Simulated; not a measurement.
# As4KIO6, PBE with spin-orbit coupling: a self-consistent calculation at fixed positions

Program: an electronic-structure code (development build), plane waves with its own PAW datasets. The cell is a known structure type with other elements put in, at an estimated volume. It was generated, and needn't be a real material. It carries a charge of -2 e.

## Input

Lengths are in Å, energies in eV and positions fractional. Keys for the starting density, mixing and convergence are left out.

```yaml
crystal:
  lattice:
    - [5.337009, 0.0, 0.0]
    - [-2.668504, 4.621989, 0.0]
    - [0.0, 0.0, 9.036708]
  atoms:
    - { symbol: As, position: [0.33333, 0.66667, 0.29528] }
    - { symbol: As, position: [0.66667, 0.33333, 0.29528] }
    - { symbol: As, position: [0.33333, 0.66667, 0.70472] }
    - { symbol: As, position: [0.66667, 0.33333, 0.70472] }
    - { symbol: K, position: [0.0, 0.0, 0.0] }
    - { symbol: I, position: [0.0, 0.0, 0.5] }
    - { symbol: O, position: [0.5, 0.5, 0.1861] }
    - { symbol: O, position: [0.0, 0.5, 0.1861] }
    - { symbol: O, position: [0.5, 0.0, 0.1861] }
    - { symbol: O, position: [0.5, 0.5, 0.8139] }
    - { symbol: O, position: [0.5, 0.0, 0.8139] }
    - { symbol: O, position: [0.0, 0.5, 0.8139] }
kpoints:
  mp_grid: { grid: [4, 4, 2], shift: [0.0, 0.0, 0.5] }
magnetization:
  noncollinear: true
  spin_orbit: true
scf:
  occupations: { method: fermi_dirac, width: 0.0707 }
hamiltonian:
  pseudopotentials: { kind: paw_fr }
  xc: pbe
total_charge: -2
basis:
  ecutwfc: 420
```

## Result

- Free energy: -31865.4368 eV per cell, -2655.4531 eV per atom (its zero depends on the PAW datasets)
- Energy extrapolated to zero smearing: -31865.3819 eV per cell
- Valence electrons: 124
- k-points at the start of the run: 4
- Spin: spinor wavefunctions, with every site's spin moment under 0.01 μB

Electrons near each atom are the smooth valence density's integral over a sphere (radii in Å: As 1.40, K 1.40, I 1.40, O 0.95). The spheres may overlap, only waves up to 11 Å⁻¹ are summed, and the values aren't ionic charges.

| Atom | Electrons |
|---|---|
| As 1 | 15.04 |
| As 2 | 15.04 |
| As 3 | 15.04 |
| As 4 | 15.04 |
| K 5 | 7.80 |
| I 6 | 15.18 |
| O 7 | 5.79 |
| O 8 | 5.79 |
| O 9 | 5.79 |
| O 10 | 5.79 |
| O 11 | 5.79 |
| O 12 | 5.79 |

Long-wave Fourier components of the smooth valence density, as the integral over the cell of the density times exp(-iG·r), in electrons:

| h k l | d, Å | Re | Im |
|---|---|---|---|
| 0 0 1 | 9.037 | -10.1 | 0.00 |
| 1 0 0 | 4.622 | -15.2 | 0.00 |
| 0 1 0 | 4.622 | -15.2 | 0.00 |
| 1 -1 0 | 4.622 | -15.2 | 0.00 |
| 0 0 2 | 4.518 | -42.5 | 0.00 |
| 0 1 1 | 4.115 | -3.72 | 0.00 |
| 0 1 -1 | 4.115 | -3.72 | 0.00 |
| 1 0 1 | 4.115 | -3.72 | 0.00 |
| 1 0 -1 | 4.115 | -3.72 | 0.00 |
| 1 -1 1 | 4.115 | -3.72 | 0.00 |
| 1 -1 -1 | 4.115 | -3.72 | 0.00 |
| 1 0 2 | 3.231 | 39.9 | 0.00 |
| 1 0 -2 | 3.231 | 39.9 | 0.00 |
| 0 1 2 | 3.231 | 39.9 | 0.00 |

This state isn't known to be the ground state.
